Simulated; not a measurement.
# Mg2V4O8, PBE +U: a self-consistent calculation at fixed positions

Program: an electronic-structure code (development build), plane waves with its own PAW datasets. The cell matches entry 9012338 of the Crystallography Open Database, at 1.031 times its volume per atom.

## Input

Lengths are in Å, energies in eV and positions fractional. Keys for the starting density, mixing and convergence are left out.

```yaml
crystal:
  lattice:
    - [0.0, 4.25324592, 4.25324592]
    - [4.25324592, 0.0, 4.25324592]
    - [4.25324592, 4.25324592, 0.0]
  atoms:
    - { symbol: Mg, position: [0.0, 0.0, 0.0] }
    - { symbol: Mg, position: [0.25, 0.25, 0.25] }
    - { symbol: V, position: [0.625, 0.625, 0.625], spin: 2.0 }
    - { symbol: V, position: [0.125, 0.625, 0.625], spin: 2.0 }
    - { symbol: V, position: [0.625, 0.625, 0.125], spin: -2.0 }
    - { symbol: V, position: [0.625, 0.125, 0.625], spin: -2.0 }
    - { symbol: O, position: [0.384, 0.384, 0.384] }
    - { symbol: O, position: [0.402, 0.866, 0.866] }
    - { symbol: O, position: [0.384, 0.384, 0.848] }
    - { symbol: O, position: [0.866, 0.402, 0.866] }
    - { symbol: O, position: [0.848, 0.384, 0.384] }
    - { symbol: O, position: [0.866, 0.866, 0.866] }
    - { symbol: O, position: [0.384, 0.848, 0.384] }
    - { symbol: O, position: [0.866, 0.866, 0.402] }
kpoints:
  mp_grid: { grid: [4, 4, 4], shift: [0.0, 0.0, 0.0] }
magnetization:
  spin_polarized: true
scf:
  occupations: { method: fermi_dirac, width: 0.01 }
hamiltonian:
  pseudopotentials: { kind: paw }
  xc: pbe
  hubbard:
    projectors: all-electron-ortho-atomic
    sites: [{ species: V, l: d, u_eff: 1.24 }]
basis:
  ecutwfc: 420
```

## Result

- Free energy: -20046.8536 eV per cell, -1431.9181 eV per atom (its zero depends on the PAW datasets)
- Energy extrapolated to zero smearing: -20046.8536 eV per cell
- Valence electrons: 120
- k-points at the start of the run: 36 (the crystal's symmetry wasn't imposed)
- Spin: collinear
- Total spin moment of the cell: about 0.0 μB

Electrons near each atom are the smooth valence density's integral over a sphere (radii in Å: Mg 1.40, V 1.40, O 0.95). The spheres may overlap, only waves up to 11 Å⁻¹ are summed, and the values aren't ionic charges. The spin moments are the program's own, from other spheres that don't overlap.

| Atom | Electrons | Spin moment, μB |
|---|---|---|
| Mg 1 | 9.77 | 0.00 |
| Mg 2 | 9.77 | 0.00 |
| V 3 | 12.61 | 1.47 |
| V 4 | 12.62 | 1.49 |
| V 5 | 12.61 | -1.47 |
| V 6 | 12.62 | -1.49 |
| O 7 | 5.75 | 0.02 |
| O 8 | 5.75 | -0.01 |
| O 9 | 5.75 | -0.02 |
| O 10 | 5.75 | 0.01 |
| O 11 | 5.75 | -0.01 |
| O 12 | 5.75 | 0.02 |
| O 13 | 5.75 | 0.01 |
| O 14 | 5.75 | -0.02 |

Long-wave Fourier components of the smooth valence density, as its integral over the cell times exp(-iG·r), in electrons:

| h k l | d, Å | Re | Im |
|---|---|---|---|
| 0 0 1 | 4.911 | -9.20 | 9.20 |
| 0 1 0 | 4.911 | -9.22 | 9.22 |
| 1 0 0 | 4.911 | -9.22 | 9.22 |
| 1 1 1 | 4.911 | -9.20 | -9.20 |
| 0 1 -1 | 3.007 | 14.7 | 0.00 |
| 1 0 -1 | 3.007 | 14.7 | 0.00 |
| 1 1 2 | 3.007 | 14.7 | 0.00 |
| 1 2 1 | 3.007 | 14.7 | 0.00 |
| 1 -1 0 | 3.007 | 14.7 | 0.00 |
| 2 1 1 | 3.007 | 14.7 | 0.00 |
| 0 1 2 | 2.565 | 16.3 | 16.3 |
| 0 2 1 | 2.565 | 16.4 | 16.4 |
| 1 0 2 | 2.565 | 16.3 | 16.3 |
| 1 1 -1 | 2.565 | 16.4 | -16.4 |

This state isn't known to be the ground state.
